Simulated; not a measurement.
# Be2P2O7, a composed functional: a self-consistent calculation at fixed positions

Program: an electronic-structure code (development build), plane waves with its own PAW datasets. The cell is a known structure type with other elements put in, at an estimated volume. It was generated, and needn't be a real material.

## Input

Lengths are in Å, energies in eV and positions fractional. Keys for the starting density, mixing and convergence are left out.

```yaml
crystal:
  lattice:
    - [-4.454618, 0.0, 0.0]
    - [-0.712571, -4.197621, 3.190477]
    - [-0.712571, 4.197621, 3.190477]
  atoms:
    - { symbol: Be, position: [0.5, 0.3074, 0.6926] }
    - { symbol: Be, position: [0.5, 0.6926, 0.3074] }
    - { symbol: P, position: [0.088, 0.213, 0.213] }
    - { symbol: P, position: [0.912, 0.787, 0.787] }
    - { symbol: O, position: [0.786, 0.369, 0.369] }
    - { symbol: O, position: [0.214, 0.631, 0.631] }
    - { symbol: O, position: [0.272, 0.077, 0.373] }
    - { symbol: O, position: [0.728, 0.627, 0.923] }
    - { symbol: O, position: [0.728, 0.923, 0.627] }
    - { symbol: O, position: [0.272, 0.373, 0.077] }
    - { symbol: O, position: [0.0, 0.0, 0.0] }
kpoints:
  mp_grid: { grid: [4, 4, 4], shift: [0.0, 0.0, 0.0] }
magnetization:
  spin_polarized: false
scf:
  occupations: { method: fermi_dirac }
  lower_state_search: "off"
hamiltonian:
  pseudopotentials: { kind: paw }
  xc:
    exchange: { pbe: { weight: 1.0, kappa: 0.734, mu: 0.1613 } }
    correlation: { pbe: { weight: 1.0, beta: 0.0694 } }
basis:
  ecutwfc: 420
```

## Result

- Free energy: -5611.2508 eV per cell, -510.1137 eV per atom (its zero depends on the PAW datasets)
- Energy extrapolated to zero smearing: -5611.2508 eV per cell
- Valence electrons: 56
- k-points at the start of the run: 24
- Spin: not polarised

Electrons near each atom are the smooth valence density's integral over a sphere (radii in Å: Be 1.31, P 1.39, O 0.95). The spheres may overlap, only waves up to 11 Å⁻¹ are summed, and the values aren't ionic charges.

| Atom | Electrons |
|---|---|
| Be 1 | 1.24 |
| Be 2 | 1.24 |
| P 3 | 10.42 |
| P 4 | 10.42 |
| O 5 | 5.91 |
| O 6 | 5.91 |
| O 7 | 5.90 |
| O 8 | 5.90 |
| O 9 | 5.90 |
| O 10 | 5.90 |
| O 11 | 6.17 |

Long-wave Fourier components of the smooth valence density, as its integral over the cell times exp(-iG·r), in electrons:

| h k l | d, Å | Re | Im |
|---|---|---|---|
| 0 0 1 | 5.080 | 0.75 | 0.00 |
| 0 1 0 | 5.080 | 0.75 | 0.00 |
| 1 0 0 | 4.348 | 7.72 | 0.00 |
| 0 1 -1 | 4.198 | 13.8 | 0.00 |
| 1 0 1 | 3.629 | -2.37 | 0.00 |
| 1 1 0 | 3.629 | -2.37 | 0.00 |
| 0 1 1 | 3.191 | -16.3 | 0.00 |
| 1 0 -1 | 3.052 | 9.41 | 0.00 |
| 1 -1 0 | 3.052 | 9.41 | 0.00 |
| 1 1 -1 | 3.020 | 10.2 | 0.00 |
| 1 -1 1 | 3.020 | 10.2 | 0.00 |
| 1 1 1 | 2.890 | -10.7 | 0.00 |
| 0 1 -2 | 2.563 | -3.06 | 0.00 |
| 0 2 -1 | 2.563 | -3.06 | 0.00 |

This state isn't known to be the ground state.
